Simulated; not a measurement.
# Tl2Mg2P2S10, a composed functional: a self-consistent calculation at fixed positions

Program: an electronic-structure code (development build), plane waves with its own PAW datasets. The cell is a known structure type with other elements put in, at an estimated volume. It was generated, and needn't be a real material.

## Input

Lengths are in Å, energies in eV and positions fractional. Keys for the starting density, mixing and convergence are left out.

```yaml
crystal:
  lattice:
    - [6.311751, 0.0, 0.0]
    - [-0.239792, 7.130637, 0.0]
    - [-1.212661, -2.596574, 8.671929]
  atoms:
    - { symbol: Tl, position: [0.27458, 0.31594, 0.5471] }
    - { symbol: Tl, position: [0.72542, 0.68406, 0.4529] }
    - { symbol: Mg, position: [0.5022, 0.2762, 0.0009] }
    - { symbol: Mg, position: [0.4978, 0.7238, 0.9991] }
    - { symbol: P, position: [0.723, 0.1032, 0.2715] }
    - { symbol: P, position: [0.277, 0.8968, 0.7285] }
    - { symbol: S, position: [0.3971, 0.0609, 0.1752] }
    - { symbol: S, position: [0.6029, 0.9391, 0.8248] }
    - { symbol: S, position: [0.333, 0.5428, 0.1337] }
    - { symbol: S, position: [0.667, 0.4572, 0.8663] }
    - { symbol: S, position: [0.8451, 0.3081, 0.1759] }
    - { symbol: S, position: [0.1549, 0.6919, 0.8241] }
    - { symbol: S, position: [0.1579, 0.1655, 0.8291] }
    - { symbol: S, position: [0.8421, 0.8345, 0.1709] }
    - { symbol: S, position: [0.7732, 0.185, 0.5029] }
    - { symbol: S, position: [0.2268, 0.815, 0.4971] }
kpoints:
  mp_grid: { grid: [3, 3, 2], shift: [0.5, 0.0, 0.0] }
magnetization:
  spin_polarized: false
scf:
  occupations: { method: fermi_dirac }
  lower_state_search: "off"
hamiltonian:
  pseudopotentials: { kind: paw }
  xc: { exchange: { b88: 0.38, slater: 0.62 }, correlation: lyp }
basis:
  ecutwfc: 420
```

## Result

- Free energy: -36413.9297 eV per cell, -2275.8706 eV per atom (its zero depends on the PAW datasets)
- Energy extrapolated to zero smearing: -36413.6441 eV per cell
- Valence electrons: 116
- k-points at the start of the run: 10
- Spin: not polarised

Electrons near each atom are the smooth valence density's integral over a sphere (radii in Å: Tl 1.40, Mg 1.40, P 1.39, S 1.32). The spheres may overlap, only waves up to 11 Å⁻¹ are summed, and the values aren't ionic charges.

| Atom | Electrons |
|---|---|
| Tl 1 | 11.11 |
| Tl 2 | 11.11 |
| Mg 3 | 9.41 |
| Mg 4 | 9.41 |
| P 5 | 5.49 |
| P 6 | 5.49 |
| S 7 | 5.33 |
| S 8 | 5.33 |
| S 9 | 5.13 |
| S 10 | 5.13 |
| S 11 | 5.31 |
| S 12 | 5.31 |
| S 13 | 5.30 |
| S 14 | 5.30 |
| S 15 | 5.32 |
| S 16 | 5.32 |

Long-wave Fourier components of the smooth valence density, as its integral over the cell times exp(-iG·r), in electrons:

| h k l | d, Å | Re | Im |
|---|---|---|---|
| 0 0 1 | 8.672 | 6.44 | 0.00 |
| 0 1 0 | 6.831 | -0.49 | 0.00 |
| 0 1 -1 | 6.319 | 0.03 | 0.00 |
| 1 0 0 | 6.239 | -23.0 | 0.00 |
| 1 0 -1 | 5.462 | -32.5 | 0.00 |
| 1 -1 0 | 4.787 | 7.43 | 0.00 |
| 0 1 1 | 4.745 | -0.98 | 0.00 |
| 1 0 1 | 4.742 | -2.61 | 0.00 |
| 1 1 -1 | 4.529 | 5.35 | 0.00 |
| 1 1 0 | 4.445 | -3.21 | 0.00 |
| 1 -1 1 | 4.355 | -4.02 | 0.00 |
| 0 0 2 | 4.336 | 19.3 | 0.00 |
| 0 1 -2 | 4.254 | -4.56 | 0.00 |
| 1 -1 -1 | 4.044 | -10.2 | 0.00 |

This state isn't known to be the ground state.
